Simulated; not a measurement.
# IYbBi2O4, a composed functional: a self-consistent calculation at fixed positions

Program: an electronic-structure code (development build), plane waves with its own PAW datasets. The cell is strained, with displaced atoms. It was generated, and needn't be a real material.

## Input

Lengths are in Å, energies in eV and positions fractional. Keys for the starting density, mixing and convergence are left out.

```yaml
crystal:
  lattice:
    - [3.93085, 0.010117, 0.020964]
    - [0.010117, 3.954375, -0.017761]
    - [0.051655, -0.043763, 9.732385]
  atoms:
    - { symbol: I, position: [0.945578, 0.020277, 0.51835] }
    - { symbol: Yb, position: [0.98624, 0.98769, 0.958451] }
    - { symbol: Bi, position: [0.495366, 0.536469, 0.73553] }
    - { symbol: Bi, position: [0.543504, 0.501924, 0.257947] }
    - { symbol: O, position: [0.519624, 0.983251, 0.869184] }
    - { symbol: O, position: [0.008835, 0.462808, 0.854865] }
    - { symbol: O, position: [0.461087, 0.998593, 0.135998] }
    - { symbol: O, position: [0.001967, 0.533758, 0.147254] }
kpoints:
  mp_grid: { grid: [5, 5, 2], shift: [0.5, 0.5, 0.0] }
magnetization:
  spin_polarized: false
scf:
  occupations: { method: fermi_dirac }
  lower_state_search: "off"
hamiltonian:
  pseudopotentials: { kind: paw }
  xc: { exchange: { rpw86: 0.34, rpbe: 0.66 }, correlation: pbe }
basis:
  ecutwfc: 420
```

## Result

- Free energy: -48519.4907 eV per cell, -6064.9363 eV per atom (its zero depends on the PAW datasets)
- Energy extrapolated to zero smearing: -48519.3534 eV per cell
- Valence electrons: 95
- k-points at the start of the run: 26
- Spin: not polarised

Electrons near each atom are the smooth valence density's integral over a sphere (radii in Å: I 1.40, Yb 1.40, Bi 1.40, O 0.95). The spheres may overlap, only waves up to 11 Å⁻¹ are summed, and the values aren't ionic charges.

| Atom | Electrons |
|---|---|
| I 1 | 15.13 |
| Yb 2 | 22.22 |
| Bi 3 | 12.67 |
| Bi 4 | 12.72 |
| O 5 | 5.75 |
| O 6 | 5.73 |
| O 7 | 5.56 |
| O 8 | 5.62 |

Long-wave Fourier components of the smooth valence density, as its integral over the cell times exp(-iG·r), in electrons:

| h k l | d, Å | Re | Im |
|---|---|---|---|
| 0 0 1 | 9.732 | 19.2 | 7.45 |
| 0 0 2 | 4.866 | 4.57 | 6.01 |
| 0 1 0 | 3.954 | 11.7 | 2.71 |
| 1 0 0 | 3.931 | 11.1 | 7.14 |
| 0 1 -1 | 3.675 | 8.80 | -3.27 |
| 1 0 1 | 3.658 | 8.04 | 2.51 |
| 0 1 1 | 3.652 | 7.29 | 9.18 |
| 1 0 -1 | 3.631 | 6.67 | -8.70 |
| 0 0 3 | 3.244 | -10.9 | 16.6 |
| 0 1 -2 | 3.082 | 40.6 | -8.53 |
| 1 0 2 | 3.074 | 36.3 | 9.43 |
| 0 1 2 | 3.055 | 42.1 | 4.43 |
| 1 0 -2 | 3.042 | 39.2 | -3.61 |
| 1 1 0 | 2.795 | 21.8 | 0.30 |

This state isn't known to be the ground state.
